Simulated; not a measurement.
# Mn2, PBE: a self-consistent calculation at fixed positions

Program: an electronic-structure code (development build), plane waves with its own PAW datasets. The cell is a known structure type with other elements put in, at an estimated volume. It was generated, and needn't be a real material.

## Input

Lengths are in Å, energies in eV and positions fractional. Keys for the starting density, mixing and convergence are left out.

```yaml
crystal:
  lattice:
    - [3.71254104, 1.85627052, 1.85627052]
    - [1.85627052, 3.71254104, 1.85627052]
    - [1.85627052, 1.85627052, 3.71254104]
  atoms:
    - { symbol: Mn, position: [0.0, 0.0, 0.0], spin: 3.17, spin_axis: [0.0, 0.0, 1.0] }
    - { symbol: Mn, position: [0.5, 0.5, 0.5], spin: 3.17, spin_axis: [0.86603, 0.0, -0.5] }
kpoints:
  mp_grid: { grid: [8, 8, 8], shift: [0.0, 0.0, 0.0] }
magnetization:
  noncollinear: true
  spin_orbit: false
scf:
  occupations: { method: cold, width: 0.0937 }
hamiltonian:
  pseudopotentials: { kind: paw }
  xc: pbe
basis:
  ecutwfc: 420
```

## Result

The moments were held by a constraint that the input above leaves out: spin_locking {"lock_directions": true}.

- Free energy: -7797.1618 eV per cell, -3898.5809 eV per atom (its zero depends on the PAW datasets)
- Energy extrapolated to zero smearing: -7797.1620 eV per cell
- Valence electrons: 30
- k-points at the start of the run: 65
- Spin: spinor wavefunctions
- Total spin moment of the cell: about (1.5, 0.0, 0.9) μB

Electrons near each atom are the smooth valence density's integral over a sphere (radii in Å: Mn 1.40). The spheres may overlap, only waves up to 11 Å⁻¹ are summed, and the values aren't ionic charges. The spin moments are the program's own, under a smooth weight round each atom that overlaps its neighbours', so an atom can show some of a neighbour's spin and they needn't add up to the total.

| Atom | Electrons | Spin moment (x, y, z), μB |
|---|---|---|
| Mn 1 | 14.68 | 0.02, 0.00, 1.65 |
| Mn 2 | 14.68 | 1.44, 0.00, -0.81 |

Long-wave Fourier components of the smooth valence density, as its integral over the cell times exp(-iG·r), in electrons:

| h k l | d, Å | Re | Im |
|---|---|---|---|
| 0 1 1 | 2.143 | 15.9 | 0.00 |
| 1 0 1 | 2.143 | 15.9 | 0.00 |
| 1 1 0 | 2.143 | 15.9 | 0.00 |
| 2 2 2 | 2.143 | 15.9 | 0.00 |
| 1 1 2 | 1.856 | 13.7 | 0.00 |
| 1 2 1 | 1.856 | 13.7 | 0.00 |
| 2 1 1 | 1.856 | 13.7 | 0.00 |
| 0 1 -1 | 1.313 | 8.25 | 0.00 |
| 1 0 -1 | 1.313 | 8.25 | 0.00 |
| 1 -1 0 | 1.313 | 8.25 | 0.00 |
| 2 3 3 | 1.313 | 8.26 | 0.00 |
| 3 2 3 | 1.313 | 8.26 | 0.00 |
| 3 3 2 | 1.313 | 8.26 | 0.00 |
| 0 0 2 | 1.119 | 5.68 | 0.00 |
